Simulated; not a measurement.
# Y2Nb2F8, a composed functional: a self-consistent calculation at fixed positions

Program: an electronic-structure code (development build), plane waves with its own PAW datasets. The cell is a known structure type with other elements put in, at an estimated volume. It was generated, and needn't be a real material.

## Input

Lengths are in Å, energies in eV and positions fractional. Keys for the starting density, mixing and convergence are left out.

```yaml
crystal:
  lattice:
    - [-0.16188945, 5.75455048, 3.69236241]
    - [3.83795059, 0.0, 3.69236241]
    - [4.16172948, 0.0, -3.69236241]
  atoms:
    - { symbol: "Y", position: [0.7526, 0.6237, 0.1263] }
    - { symbol: "Y", position: [0.2474, 0.3763, 0.8737] }
    - { symbol: Nb, position: [0.7156, 0.1422, 0.6078] }
    - { symbol: Nb, position: [0.2844, 0.8578, 0.3922] }
    - { symbol: F, position: [0.5636, 0.4299, 0.779] }
    - { symbol: F, position: [0.5636, 0.0065, 0.2846] }
    - { symbol: F, position: [0.4364, 0.5701, 0.221] }
    - { symbol: F, position: [0.4364, 0.9935, 0.7154] }
    - { symbol: F, position: [0.9198, 0.2878, 0.5543] }
    - { symbol: F, position: [0.9198, 0.7924, 0.8655] }
    - { symbol: F, position: [0.0802, 0.7122, 0.4457] }
    - { symbol: F, position: [0.0802, 0.2076, 0.1345] }
kpoints:
  mp_grid: { grid: [3, 4, 4], shift: [0.0, 0.5, 0.0] }
magnetization:
  spin_polarized: false
scf:
  occupations: { method: fermi_dirac, width: 0.0178 }
  lower_state_search: "off"
hamiltonian:
  pseudopotentials: { kind: paw }
  xc: { exchange: r2scan, correlation: pbe }
basis:
  ecutwfc: 500
```

## Result

- Free energy: -23328.2100 eV per cell, -1944.0175 eV per atom (its zero depends on the PAW datasets)
- Energy extrapolated to zero smearing: -23328.2069 eV per cell
- Valence electrons: 104
- k-points at the start of the run: 24
- Spin: not polarised

Electrons near each atom are the smooth valence density's integral over a sphere (radii in Å: Y 1.40, Nb 1.40, F 0.96). The spheres may overlap, only waves up to 11 Å⁻¹ are summed, and the values aren't ionic charges.

| Atom | Electrons |
|---|---|
| Y 1 | 8.73 |
| Y 2 | 8.73 |
| Nb 3 | 11.89 |
| Nb 4 | 11.89 |
| F 5 | 6.81 |
| F 6 | 6.81 |
| F 7 | 6.81 |
| F 8 | 6.81 |
| F 9 | 6.83 |
| F 10 | 6.83 |
| F 11 | 6.83 |
| F 12 | 6.83 |

Long-wave Fourier components of the smooth valence density, as its integral over the cell times exp(-iG·r), in electrons:

| h k l | d, Å | Re | Im |
|---|---|---|---|
| 1 0 0 | 5.755 | -5.60 | 0.00 |
| 0 0 1 | 4.996 | -8.49 | 0.00 |
| 1 0 -1 | 4.996 | 8.49 | 0.00 |
| 1 1 0 | 4.821 | 2.94 | 0.00 |
| 0 1 0 | 4.821 | 2.94 | 0.00 |
| 1 1 1 | 3.282 | -26.7 | 0.00 |
| 1 -1 -1 | 3.282 | 26.7 | 0.00 |
| 1 0 1 | 3.155 | -6.45 | 0.00 |
| 2 0 -1 | 3.155 | 6.45 | 0.00 |
| 1 -1 0 | 3.110 | -8.01 | 0.00 |
| 2 1 0 | 3.110 | -8.01 | 0.00 |
| 0 1 -1 | 3.108 | -23.9 | 0.00 |
| 2 1 -1 | 3.108 | 23.9 | 0.00 |
| 2 0 0 | 2.877 | 4.28 | 0.00 |

This state isn't known to be the ground state.
